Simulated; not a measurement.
# Hg2V2, PBE +U: a self-consistent calculation at fixed positions

Program: an electronic-structure code (development build), plane waves with its own PAW datasets. The cell is a known structure type with other elements put in, at an estimated volume. It was generated, and needn't be a real material.

## Input

Lengths are in Å, energies in eV and positions fractional. Keys for the starting density, mixing and convergence are left out.

```yaml
crystal:
  lattice:
    - [0.0, 4.04170927, 0.0]
    - [4.04170927, 0.0, 0.0]
    - [2.02085464, 2.02085464, -4.92352103]
  atoms:
    - { symbol: Hg, position: [0.116, 0.116, 0.768] }
    - { symbol: Hg, position: [0.884, 0.884, 0.232] }
    - { symbol: V, position: [0.347, 0.347, 0.306] }
    - { symbol: V, position: [0.653, 0.653, 0.694] }
kpoints:
  mp_grid: { grid: [5, 5, 4], shift: [0.5, 0.5, 0.0] }
magnetization:
  spin_polarized: false
scf:
  occupations: { method: fermi_dirac, width: 0.0719 }
hamiltonian:
  pseudopotentials: { kind: paw }
  xc: pbe
  hubbard:
    projectors: all-electron-ortho-atomic
    sites: [{ species: V, l: d, u: 7.28, j: 0.65 }]
basis:
  ecutwfc: 420
```

## Result

- Free energy: -33435.9208 eV per cell, -8358.9802 eV per atom (its zero depends on the PAW datasets)
- Energy extrapolated to zero smearing: -33435.9139 eV per cell
- Valence electrons: 66
- k-points at the start of the run: 33
- Spin: not polarised

Electrons near each atom are the smooth valence density's integral over a sphere (radii in Å: Hg 1.40, V 1.40). The spheres may overlap, only waves up to 11 Å⁻¹ are summed, and the values aren't ionic charges.

| Atom | Electrons |
|---|---|
| Hg 1 | 19.17 |
| Hg 2 | 19.17 |
| V 3 | 12.10 |
| V 4 | 12.10 |

Eigenvalues of the Hubbard occupation matrices (for one spin):

- V 3 3d: 0.03 0.05 0.05 0.89 0.91
- V 4 3d: 0.03 0.05 0.05 0.89 0.91

Long-wave Fourier components of the smooth valence density, as its integral over the cell times exp(-iG·r), in electrons:

| h k l | d, Å | Re | Im |
|---|---|---|---|
| 0 0 1 | 4.923 | -3.71 | 0.00 |
| 0 1 0 | 3.739 | 10.8 | 0.00 |
| 0 1 1 | 3.739 | 10.8 | 0.00 |
| 1 0 0 | 3.739 | 10.8 | 0.00 |
| 1 0 1 | 3.739 | 10.8 | 0.00 |
| 1 1 1 | 2.858 | 40.1 | 0.00 |
| 1 -1 0 | 2.858 | 40.0 | 0.00 |
| 0 1 2 | 2.548 | 1.86 | 0.00 |
| 0 1 -1 | 2.548 | 1.86 | 0.00 |
| 1 0 2 | 2.548 | 1.86 | 0.00 |
| 1 0 -1 | 2.548 | 1.86 | 0.00 |
| 1 1 0 | 2.472 | -2.65 | 0.00 |
| 1 1 2 | 2.472 | -2.66 | 0.00 |
| 1 -1 1 | 2.472 | -2.66 | 0.00 |

This state isn't known to be the ground state.
